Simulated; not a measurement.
# Au4C6, PBEsol: a self-consistent calculation at fixed positions

Program: an electronic-structure code (development build), plane waves with its own PAW datasets. The cell is a known structure type with other elements put in, then strained and with its atoms displaced. It was generated, and needn't be a real material.

## Input

Lengths are in Å, energies in eV and positions fractional. Keys for the starting density, mixing and convergence are left out.

```yaml
crystal:
  lattice:
    - [5.085289, -0.125833, -0.096904]
    - [2.697591, -6.393548, -0.07269]
    - [1.352279, -0.046538, -3.89859]
  atoms:
    - { symbol: Au, position: [0.11125, 0.800265, 0.98814] }
    - { symbol: Au, position: [0.919889, 0.201339, 0.977088] }
    - { symbol: Au, position: [0.455382, 0.490961, 0.569667] }
    - { symbol: Au, position: [0.002867, 0.508789, 0.525297] }
    - { symbol: C, position: [0.676888, 0.007567, 0.522573] }
    - { symbol: C, position: [0.308807, 0.032256, 0.459793] }
    - { symbol: C, position: [0.556656, 0.258265, 0.852739] }
    - { symbol: C, position: [0.213762, 0.262942, 0.145587] }
    - { symbol: C, position: [0.44197, 0.756424, 0.196914] }
    - { symbol: C, position: [0.77019, 0.786062, 0.831964] }
kpoints:
  mp_grid: { grid: [4, 3, 5], shift: [0.5, 0.0, 0.5] }
magnetization:
  spin_polarized: false
scf:
  occupations: { method: cold, width: 0.2421 }
  lower_state_search: "off"
hamiltonian:
  pseudopotentials: { kind: paw }
  xc: pbesol
basis:
  ecutwfc: 420
```

## Result

- Free energy: -53488.6815 eV per cell, -5348.8681 eV per atom (its zero depends on the PAW datasets)
- Energy extrapolated to zero smearing: -53488.6743 eV per cell
- Valence electrons: 100
- k-points at the start of the run: 30
- Spin: not polarised

Electrons near each atom are the smooth valence density's integral over a sphere (radii in Å: Au 1.40, C 1.06). The spheres may overlap, only waves up to 11 Å⁻¹ are summed, and the values aren't ionic charges.

| Atom | Electrons |
|---|---|
| Au 1 | 18.18 |
| Au 2 | 18.25 |
| Au 3 | 18.50 |
| Au 4 | 18.23 |
| C 5 | 3.28 |
| C 6 | 3.30 |
| C 7 | 3.98 |
| C 8 | 3.69 |
| C 9 | 3.51 |
| C 10 | 3.59 |

Long-wave Fourier components of the smooth valence density, as its integral over the cell times exp(-iG·r), in electrons:

| h k l | d, Å | Re | Im |
|---|---|---|---|
| 0 1 0 | 6.325 | -15.9 | -1.01 |
| 1 1 0 | 4.529 | 16.3 | 4.40 |
| 1 0 0 | 4.399 | 18.0 | -6.88 |
| 0 0 1 | 3.872 | 1.57 | 10.6 |
| 1 1 1 | 3.585 | 15.5 | -0.77 |
| 1 0 1 | 3.508 | 14.6 | 0.74 |
| 0 1 1 | 3.312 | 28.0 | -6.69 |
| 0 1 -1 | 3.293 | 25.5 | 5.90 |
| 1 2 0 | 3.230 | -6.98 | -4.89 |
| 0 2 0 | 3.162 | -0.33 | 0.95 |
| 1 -1 0 | 3.092 | -5.71 | 3.43 |
| 1 2 1 | 2.836 | 0.72 | 1.23 |
| 1 -1 1 | 2.725 | -1.05 | 1.33 |
| 1 1 -1 | 2.556 | 22.3 | -9.01 |

This state isn't known to be the ground state.
